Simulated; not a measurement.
# B2I6, PBE: a self-consistent calculation at fixed positions

Program: an electronic-structure code (development build), plane waves with its own PAW datasets. The cell is strained, with displaced atoms. It was generated, and needn't be a real material.

## Input

Lengths are in Å, energies in eV and positions fractional. Keys for the starting density, mixing and convergence are left out.

```yaml
crystal:
  lattice:
    - [3.491732, 6.069818, 0.068076]
    - [-3.498765, 6.073879, 0.03875]
    - [0.030436, 0.064011, 7.152957]
  atoms:
    - { symbol: B, position: [0.676978, 0.636347, 0.235782] }
    - { symbol: B, position: [0.336644, 0.323773, 0.743827] }
    - { symbol: I, position: [0.376791, 0.971217, 0.254993] }
    - { symbol: I, position: [0.001661, 0.2941, 0.750773] }
    - { symbol: I, position: [0.678811, 0.376494, 0.211295] }
    - { symbol: I, position: [0.628568, 0.034759, 0.771043] }
    - { symbol: I, position: [0.975293, 0.685243, 0.267027] }
    - { symbol: I, position: [0.343402, 0.638746, 0.752612] }
kpoints:
  mp_grid: { grid: [3, 3, 3], shift: [0.5, 0.0, 0.0] }
magnetization:
  spin_polarized: false
scf:
  occupations: { method: fermi_dirac }
  lower_state_search: "off"
hamiltonian:
  pseudopotentials: { kind: paw }
  xc: pbe
basis:
  ecutwfc: 420
```

## Result

- Free energy: -45387.7347 eV per cell, -5673.4668 eV per atom (its zero depends on the PAW datasets)
- Energy extrapolated to zero smearing: -45387.7346 eV per cell
- Valence electrons: 108
- k-points at the start of the run: 14
- Spin: not polarised

Electrons near each atom are the smooth valence density's integral over a sphere (radii in Å: B 1.15, I 1.40). The spheres may overlap, only waves up to 11 Å⁻¹ are summed, and the values aren't ionic charges.

| Atom | Electrons |
|---|---|
| B 1 | 3.03 |
| B 2 | 2.58 |
| I 3 | 15.11 |
| I 4 | 15.02 |
| I 5 | 15.38 |
| I 6 | 15.18 |
| I 7 | 15.07 |
| I 8 | 15.07 |

Long-wave Fourier components of the smooth valence density, as its integral over the cell times exp(-iG·r), in electrons:

| h k l | d, Å | Re | Im |
|---|---|---|---|
| 0 0 1 | 7.152 | 4.00 | 0.37 |
| 1 1 0 | 6.071 | -1.96 | -4.70 |
| 0 1 0 | 6.061 | -3.59 | -0.46 |
| 1 0 0 | 6.055 | -8.07 | 3.47 |
| 1 1 1 | 4.670 | -4.34 | 4.30 |
| 1 0 1 | 4.659 | 5.84 | 2.96 |
| 0 1 1 | 4.628 | 13.7 | -1.31 |
| 0 1 -1 | 4.621 | -15.1 | -6.09 |
| 1 1 -1 | 4.588 | 10.8 | -5.71 |
| 1 0 -1 | 4.585 | -13.3 | 5.45 |
| 0 0 2 | 3.576 | -70.3 | 0.84 |
| 1 2 0 | 3.505 | -40.1 | 0.96 |
| 2 1 0 | 3.501 | -18.8 | -0.82 |
| 1 -1 0 | 3.495 | -28.5 | -0.53 |

This state isn't known to be the ground state.
